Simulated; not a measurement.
# Ir4Ce2Sn4, r2SCAN: a self-consistent calculation at fixed positions

Program: an electronic-structure code (development build), plane waves with its own PAW datasets. The cell matches entry 1528056 of the Crystallography Open Database, at 0.982 times its volume per atom.

## Input

Lengths are in Å, energies in eV and positions fractional. Keys for the starting density, mixing and convergence are left out.

```yaml
crystal:
  lattice:
    - [4.47191693, 0.0, 0.0]
    - [0.0, 4.47191693, 0.0]
    - [0.0, 0.0, 9.98353716]
  atoms:
    - { symbol: Ir, position: [0.0, 0.5, 0.6391] }
    - { symbol: Ir, position: [0.5, 0.0, 0.3609] }
    - { symbol: Ce, position: [0.0, 0.5, 0.2434] }
    - { symbol: Ce, position: [0.5, 0.0, 0.7566] }
    - { symbol: Sn, position: [0.0, 0.0, 0.5] }
    - { symbol: Sn, position: [0.5, 0.5, 0.5] }
    - { symbol: Ir, position: [0.0, 0.0, 0.0] }
    - { symbol: Ir, position: [0.5, 0.5, 0.0] }
    - { symbol: Sn, position: [0.0, 0.5, 0.894] }
    - { symbol: Sn, position: [0.5, 0.0, 0.106] }
kpoints:
  mp_grid: { grid: [4, 4, 2], shift: [0.5, 0.5, 0.5] }
magnetization:
  spin_polarized: false
scf:
  occupations: { method: cold, width: 0.1912 }
  lower_state_search: standard
hamiltonian:
  pseudopotentials: { kind: paw }
  xc: r2scan
basis:
  ecutwfc: 500
```

## Result

- Free energy: -85132.8804 eV per cell, -8513.2880 eV per atom (its zero depends on the PAW datasets)
- Energy extrapolated to zero smearing: -85132.8630 eV per cell
- Valence electrons: 148
- k-points at the start of the run: 3
- Spin: not polarised

Electrons near each atom are the smooth valence density's integral over a sphere (radii in Å: Ir 1.40, Ce 1.40, Sn 1.40). The spheres may overlap, only waves up to 11 Å⁻¹ are summed, and the values aren't ionic charges.

| Atom | Electrons |
|---|---|
| Ir 1 | 16.25 |
| Ir 2 | 16.25 |
| Ce 3 | 9.24 |
| Ce 4 | 9.24 |
| Sn 5 | 12.58 |
| Sn 6 | 12.58 |
| Ir 7 | 16.40 |
| Ir 8 | 16.40 |
| Sn 9 | 12.99 |
| Sn 10 | 12.99 |

Long-wave Fourier components of the smooth valence density, as its integral over the cell times exp(-iG·r), in electrons:

| h k l | d, Å | Re | Im |
|---|---|---|---|
| 0 0 1 | 9.983 | 6.81 | 0.00 |
| 0 0 2 | 4.992 | 34.3 | 0.00 |
| 0 1 1 | 4.081 | 0.00 | -18.5 |
| 0 1 -1 | 4.081 | 0.00 | 18.5 |
| 1 0 1 | 4.081 | 0.00 | 18.5 |
| 1 0 -1 | 4.081 | 0.00 | -18.5 |
| 0 1 2 | 3.331 | 0.00 | 5.35 |
| 0 1 -2 | 3.331 | 0.00 | -5.35 |
| 1 0 2 | 3.331 | 0.00 | -5.35 |
| 1 0 -2 | 3.331 | 0.00 | 5.35 |
| 0 0 3 | 3.328 | 14.7 | 0.00 |
| 1 1 0 | 3.162 | -9.66 | 0.00 |
| 1 -1 0 | 3.162 | -9.66 | 0.00 |
| 1 1 1 | 3.014 | 3.43 | 0.00 |

This state isn't known to be the ground state.
